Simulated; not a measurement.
# ThPb3, PBE: a self-consistent calculation at fixed positions

Program: an electronic-structure code (development build), plane waves with its own PAW datasets. The cell is disordered. It was generated, and needn't be a real material.

## Input

Lengths are in Å, energies in eV and positions fractional. Keys for the starting density, mixing and convergence are left out.

```yaml
crystal:
  lattice:
    - [5.680075, -0.126878, 0.409433]
    - [-0.379866, 3.62838, -0.04097]
    - [0.390255, -0.133858, 6.342933]
  atoms:
    - { symbol: Th, position: [0.069817, 0.112598, 0.69873] }
    - { symbol: Pb, position: [0.995118, 0.797958, 0.199883] }
    - { symbol: Pb, position: [0.560153, 0.350812, 0.980483] }
    - { symbol: Pb, position: [0.562407, 0.694099, 0.528768] }
kpoints:
  mp_grid: { grid: [3, 5, 3], shift: [0.5, 0.5, 0.0] }
magnetization:
  spin_polarized: false
scf:
  occupations: { method: fermi_dirac }
  lower_state_search: "off"
hamiltonian:
  pseudopotentials: { kind: paw }
  xc: pbe
basis:
  ecutwfc: 420
```

## Result

- Free energy: -48952.9325 eV per cell, -12238.2331 eV per atom (its zero depends on the PAW datasets)
- Energy extrapolated to zero smearing: -48952.8856 eV per cell
- Valence electrons: 54
- k-points at the start of the run: 23
- Spin: not polarised

Electrons near each atom are the smooth valence density's integral over a sphere (radii in Å: Th 1.40, Pb 1.40). The spheres may overlap, only waves up to 11 Å⁻¹ are summed, and the values aren't ionic charges.

| Atom | Electrons |
|---|---|
| Th 1 | 8.50 |
| Pb 2 | 12.03 |
| Pb 3 | 12.00 |
| Pb 4 | 12.08 |

Long-wave Fourier components of the smooth valence density, as its integral over the cell times exp(-iG·r), in electrons:

| h k l | d, Å | Re | Im |
|---|---|---|---|
| 0 0 1 | 6.298 | 0.92 | 0.81 |
| 1 0 0 | 5.603 | -2.19 | 5.38 |
| 1 0 1 | 4.485 | 2.97 | -5.80 |
| 1 0 -1 | 3.940 | -0.39 | 7.35 |
| 0 1 0 | 3.618 | -1.76 | 6.35 |
| 1 -1 0 | 3.225 | 14.2 | -8.30 |
| 0 1 -1 | 3.167 | -11.3 | -10.2 |
| 0 0 2 | 3.149 | 5.31 | -7.99 |
| 0 1 1 | 3.108 | 6.73 | -10.6 |
| 1 -1 1 | 2.987 | -11.2 | -12.8 |
| 1 0 2 | 2.911 | -21.6 | 0.77 |
| 1 1 0 | 2.882 | 9.13 | 0.58 |
| 2 0 0 | 2.801 | 18.9 | -11.6 |
| 1 -1 -1 | 2.767 | 3.92 | -15.5 |

This state isn't known to be the ground state.
